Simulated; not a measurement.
# Pd4Bi7In, a composed functional: a self-consistent calculation at fixed positions

Program: an electronic-structure code (development build), plane waves with its own PAW datasets. The cell is a crystal's, with a point defect. It was generated, and needn't be a real material.

## Input

Lengths are in Å, energies in eV and positions fractional. Keys for the starting density, mixing and convergence are left out.

```yaml
crystal:
  lattice:
    - [-6.961091, -0.019059, 5.32527]
    - [3.507725, -3.530931, 2.710181]
    - [3.501131, 3.498682, 2.676954]
  atoms:
    - { symbol: Pd, position: [0.123262, 0.138634, 0.133403] }
    - { symbol: Pd, position: [0.622524, 0.627729, 0.611181] }
    - { symbol: Pd, position: [0.378241, 0.352985, 0.379267] }
    - { symbol: Pd, position: [0.871412, 0.878595, 0.878701] }
    - { symbol: Bi, position: [0.413267, 0.939766, 0.243621] }
    - { symbol: Bi, position: [0.927275, 0.426026, 0.770674] }
    - { symbol: Bi, position: [0.328698, 0.481261, 0.837024] }
    - { symbol: Bi, position: [0.83638, 0.006183, 0.328435] }
    - { symbol: Bi, position: [0.080244, 0.56747, 0.251109] }
    - { symbol: In, position: [0.577903, 0.087793, 0.735814] }
    - { symbol: Bi, position: [0.160566, 0.995199, 0.667901] }
    - { symbol: Bi, position: [0.654242, 0.489513, 0.175016] }
kpoints:
  mp_grid: { grid: [2, 4, 4], shift: [0.0, 0.0, 0.5] }
magnetization:
  spin_polarized: false
scf:
  occupations: { method: fermi_dirac, width: 0.0121 }
  lower_state_search: "off"
hamiltonian:
  pseudopotentials: { kind: paw }
  xc: { exchange: { slater: 0.69, b88: 0.31 }, correlation: pbesol }
basis:
  ecutwfc: 420
```

## Result

- Free energy: -117946.0830 eV per cell, -9828.8403 eV per atom (its zero depends on the PAW datasets)
- Energy extrapolated to zero smearing: -117946.0816 eV per cell
- Valence electrons: 190
- k-points at the start of the run: 16
- Spin: not polarised

Electrons near each atom are the smooth valence density's integral over a sphere (radii in Å: Pd 1.40, Bi 1.40, In 1.40). The spheres may overlap, only waves up to 11 Å⁻¹ are summed, and the values aren't ionic charges.

| Atom | Electrons |
|---|---|
| Pd 1 | 17.52 |
| Pd 2 | 17.36 |
| Pd 3 | 17.51 |
| Pd 4 | 17.37 |
| Bi 5 | 12.88 |
| Bi 6 | 12.89 |
| Bi 7 | 12.88 |
| Bi 8 | 12.87 |
| Bi 9 | 12.89 |
| In 10 | 11.46 |
| Bi 11 | 12.88 |
| Bi 12 | 12.87 |

Long-wave Fourier components of the smooth valence density, as its integral over the cell times exp(-iG·r), in electrons:

| h k l | d, Å | Re | Im |
|---|---|---|---|
| 1 0 0 | 8.464 | 1.50 | -2.15 |
| 0 1 0 | 5.450 | -0.21 | -6.31 |
| 0 0 1 | 5.404 | -0.48 | -3.48 |
| 1 -1 0 | 4.959 | 39.8 | -1.60 |
| 1 0 -1 | 4.950 | 38.0 | -2.24 |
| 1 -1 -1 | 4.284 | -0.58 | 2.96 |
| 1 1 0 | 4.280 | -4.63 | 1.44 |
| 0 1 1 | 4.269 | -6.09 | -1.96 |
| 1 0 1 | 4.241 | 4.17 | 1.18 |
| 2 0 0 | 4.232 | 3.93 | -0.44 |
| 2 0 -1 | 3.644 | 0.33 | 4.24 |
| 2 -1 0 | 3.638 | -3.83 | 6.62 |
| 0 1 -1 | 3.515 | 17.3 | 0.31 |
| 2 -1 -1 | 3.492 | 11.5 | -0.16 |

This state isn't known to be the ground state.
